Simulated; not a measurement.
# Ta2O5, PBE: a self-consistent calculation at fixed positions

Program: an electronic-structure code (development build), plane waves with its own PAW datasets. The cell is strained, with displaced atoms. It was generated, and needn't be a real material.

## Input

Lengths are in Å, energies in eV and positions fractional. Keys for the starting density, mixing and convergence are left out.

```yaml
crystal:
  lattice:
    - [2.60532539, 2.39233265, 0.00736943]
    - [2.59729893, -2.38340758, -0.0026377]
    - [1.81528568, -0.00871896, -5.65283363]
  atoms:
    - { symbol: Ta, position: [0.20577289, 0.22900317, 0.73066652] }
    - { symbol: Ta, position: [0.75992347, 0.7778975, 0.26520999] }
    - { symbol: O, position: [0.42196395, 0.05297932, 0.03789883] }
    - { symbol: O, position: [0.99190574, 0.65402308, 0.9178591] }
    - { symbol: O, position: [0.77832401, 0.39578986, 0.68255439] }
    - { symbol: O, position: [0.59228439, 0.2261472, 0.30847766] }
    - { symbol: O, position: [0.20071503, 0.82249172, 0.50044226] }
kpoints:
  mp_grid: { grid: [5, 5, 3], shift: [0.0, 0.5, 0.5] }
magnetization:
  spin_polarized: false
scf:
  occupations: { method: fermi_dirac }
  lower_state_search: "off"
hamiltonian:
  pseudopotentials: { kind: paw }
  xc: pbe
basis:
  ecutwfc: 420
```

## Result

- Free energy: -22700.5994 eV per cell, -3242.9428 eV per atom (its zero depends on the PAW datasets)
- Energy extrapolated to zero smearing: -22700.5964 eV per cell
- Valence electrons: 56
- k-points at the start of the run: 38
- Spin: not polarised

Electrons near each atom are the smooth valence density's integral over a sphere (radii in Å: Ta 1.40, O 0.95). The spheres may overlap, only waves up to 11 Å⁻¹ are summed, and the values aren't ionic charges.

| Atom | Electrons |
|---|---|
| Ta 1 | 12.32 |
| Ta 2 | 11.99 |
| O 3 | 5.73 |
| O 4 | 5.76 |
| O 5 | 6.08 |
| O 6 | 6.02 |
| O 7 | 5.78 |

Long-wave Fourier components of the smooth valence density, as its integral over the cell times exp(-iG·r), in electrons:

| h k l | d, Å | Re | Im |
|---|---|---|---|
| 0 0 1 | 5.654 | -1.68 | 1.35 |
| 1 0 0 | 3.446 | 1.32 | 1.03 |
| 0 1 0 | 3.431 | 3.10 | -1.01 |
| 1 0 1 | 3.261 | 10.5 | 9.10 |
| 0 1 1 | 3.259 | 10.7 | -6.04 |
| 0 0 2 | 2.827 | -7.35 | 1.05 |
| 1 0 -1 | 2.702 | -9.49 | -8.35 |
| 0 1 -1 | 2.689 | -6.68 | 6.66 |
| 1 1 1 | 2.576 | -2.06 | 3.19 |
| 1 1 0 | 2.477 | -8.40 | 1.12 |
| 0 1 2 | 2.455 | -0.86 | 7.72 |
| 1 0 2 | 2.451 | -1.31 | -7.80 |
| 1 -1 0 | 2.388 | -3.12 | -12.6 |
| 1 1 2 | 2.231 | -2.68 | 0.50 |

This state isn't known to be the ground state.
